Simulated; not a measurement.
# P2, a composed functional: a self-consistent calculation at fixed positions

Program: an electronic-structure code (development build), plane waves with its own PAW datasets. The cell matches entry 1534547 of the Crystallography Open Database, at 1.023 times its volume per atom.

## Input

Lengths are in Å, energies in eV and positions fractional. Keys for the starting density, mixing and convergence are left out.

```yaml
crystal:
  lattice:
    - [6.08788816, 0.0, 0.0]
    - [0.0, 6.08788816, 0.0]
    - [0.0, 0.0, 4.4106663]
  atoms:
    - { symbol: P, position: [0.75, 0.25, 0.0] }
    - { symbol: P, position: [0.25, 0.75, 0.0] }
kpoints:
  mp_grid: { grid: [2, 2, 3], shift: [0, 0, 0] }
magnetization:
  spin_polarized: false
scf:
  occupations: { method: fermi_dirac }
hamiltonian:
  pseudopotentials: { kind: paw }
  xc:
    exchange: pbe
    correlation: pbe
    exx: { coeff: 0.332, omega: 0.276 }
basis:
  ecutwfc: 420
```

## Result

The hybrid ran on the mesh above. Its free energy and density were then corrected to a 3×3×4 mesh, by adding the change that a PBE run showed between the two meshes.

- Free energy: -1502.1575 eV per cell, -751.0787 eV per atom (its zero depends on the PAW datasets)
- Valence electrons: 10
- k-points at the start of the run: 6
- Spin: not polarised

Electrons near each atom are the smooth valence density's integral over a sphere (radii in Å: P 1.39). The spheres may overlap, only waves up to 11 Å⁻¹ are summed, and the values aren't ionic charges.

| Atom | Electrons |
|---|---|
| P 1 | 3.56 |
| P 2 | 3.56 |

Long-wave Fourier components of the smooth valence density, as its integral over the cell times exp(-iG·r), in electrons:

| h k l | d, Å | Re | Im |
|---|---|---|---|
| 0 0 1 | 4.411 | 5.59 | 0.00 |
| 1 1 0 | 4.305 | 5.65 | 0.00 |
| 1 -1 0 | 4.305 | -5.65 | 0.00 |
| 1 1 1 | 3.081 | 3.24 | 0.00 |
| 1 1 -1 | 3.081 | 3.24 | 0.00 |
| 1 -1 1 | 3.081 | -3.24 | 0.00 |
| 1 -1 -1 | 3.081 | -3.24 | 0.00 |
| 0 2 0 | 3.044 | -3.30 | 0.00 |
| 2 0 0 | 3.044 | -3.30 | 0.00 |
| 0 2 1 | 2.505 | -1.87 | 0.00 |
| 0 2 -1 | 2.505 | -1.87 | 0.00 |
| 2 0 1 | 2.505 | -1.87 | 0.00 |
| 2 0 -1 | 2.505 | -1.87 | 0.00 |
| 0 0 2 | 2.205 | 1.00 | 0.00 |

A later search on this cell and these settings reached a state 145 meV per atom lower, so the state above isn't the ground state.
